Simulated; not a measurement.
# Tm3SiMn3Ga2Ti2Ge2Ca2, a composed functional: a self-consistent calculation at fixed positions

Program: an electronic-structure code (development build), plane waves with its own PAW datasets. The cell is a stack of two films. It was generated, and needn't be a real material.

## Input

Lengths are in Å, energies in eV and positions fractional. Keys for the starting density, mixing and convergence are left out.

```yaml
crystal:
  lattice:
    - [4.163773, -0.144703, 0.025534]
    - [0.255103, -7.301033, -0.031779]
    - [0.067016, 0.047312, 10.448898]
  atoms:
    - { symbol: Tm, position: [0.974995, 0.400988, 0.188052] }
    - { symbol: Tm, position: [0.985753, 0.281251, 0.466225] }
    - { symbol: Tm, position: [0.955136, 0.847774, 0.228336] }
    - { symbol: Si, position: [0.977601, 0.71902, 0.47587] }
    - { symbol: Mn, position: [0.504231, 0.546672, 0.388772] }
    - { symbol: Mn, position: [0.410136, 0.955158, 0.441892] }
    - { symbol: Mn, position: [0.491322, 0.079128, 0.054914] }
    - { symbol: Ga, position: [0.448353, 0.682914, 0.119971] }
    - { symbol: Ga, position: [0.510203, 0.168744, 0.320424] }
    - { symbol: Ti, position: [0.909084, 0.87529, 0.682457] }
    - { symbol: Ti, position: [0.51856, 0.894276, 0.871625] }
    - { symbol: Ge, position: [0.40879, 0.129, 0.669294] }
    - { symbol: Ge, position: [0.949432, 0.656442, 0.846689] }
    - { symbol: Ca, position: [0.468453, 0.478019, 0.646824] }
    - { symbol: Ca, position: [0.939476, 0.246201, 0.87537] }
kpoints:
  mp_grid: { grid: [4, 3, 2], shift: [0.5, 0.0, 0.5] }
magnetization:
  spin_polarized: false
scf:
  occupations: { method: fermi_dirac }
  lower_state_search: standard
hamiltonian:
  pseudopotentials: { kind: paw }
  xc: { exchange: r2scan, correlation: pbe }
basis:
  ecutwfc: 500
```

## Result

- Free energy: -75938.4305 eV per cell, -5062.5620 eV per atom (its zero depends on the PAW datasets)
- Energy extrapolated to zero smearing: -75937.8326 eV per cell
- Valence electrons: 216
- k-points at the start of the run: 12
- Spin: not polarised

Electrons near each atom are the smooth valence density's integral over a sphere (radii in Å: Tm 1.40, Si 1.40, Mn 1.40, Ga 1.40, Ti 1.40, Ge 1.40, Ca 1.40). The spheres may overlap, only waves up to 11 Å⁻¹ are summed, and the values aren't ionic charges.

| Atom | Electrons |
|---|---|
| Tm 1 | 20.89 |
| Tm 2 | 21.06 |
| Tm 3 | 20.99 |
| Si 4 | 3.46 |
| Mn 5 | 14.35 |
| Mn 6 | 14.57 |
| Mn 7 | 14.27 |
| Ga 8 | 12.07 |
| Ga 9 | 12.63 |
| Ti 10 | 10.94 |
| Ti 11 | 10.99 |
| Ge 12 | 13.20 |
| Ge 13 | 13.14 |
| Ca 14 | 8.63 |
| Ca 15 | 8.47 |

Long-wave Fourier components of the smooth valence density, as its integral over the cell times exp(-iG·r), in electrons:

| h k l | d, Å | Re | Im |
|---|---|---|---|
| 0 0 1 | 10.448 | -15.7 | -31.2 |
| 0 1 0 | 7.287 | 13.1 | -5.11 |
| 0 1 -1 | 6.004 | 6.07 | 10.3 |
| 0 1 1 | 5.951 | -1.22 | 31.1 |
| 0 0 2 | 5.224 | -16.6 | 4.59 |
| 0 1 -2 | 4.265 | 3.55 | -20.0 |
| 0 1 2 | 4.227 | 3.92 | -19.0 |
| 1 0 0 | 4.156 | 0.22 | 4.84 |
| 1 0 1 | 3.879 | 5.14 | 2.61 |
| 1 0 -1 | 3.845 | 3.75 | 14.6 |
| 1 1 0 | 3.724 | -29.8 | -7.73 |
| 0 2 0 | 3.644 | -6.93 | 9.85 |
| 1 1 1 | 3.515 | -21.4 | 1.64 |
| 1 -1 0 | 3.506 | -19.2 | -3.21 |

This state isn't known to be the ground state.
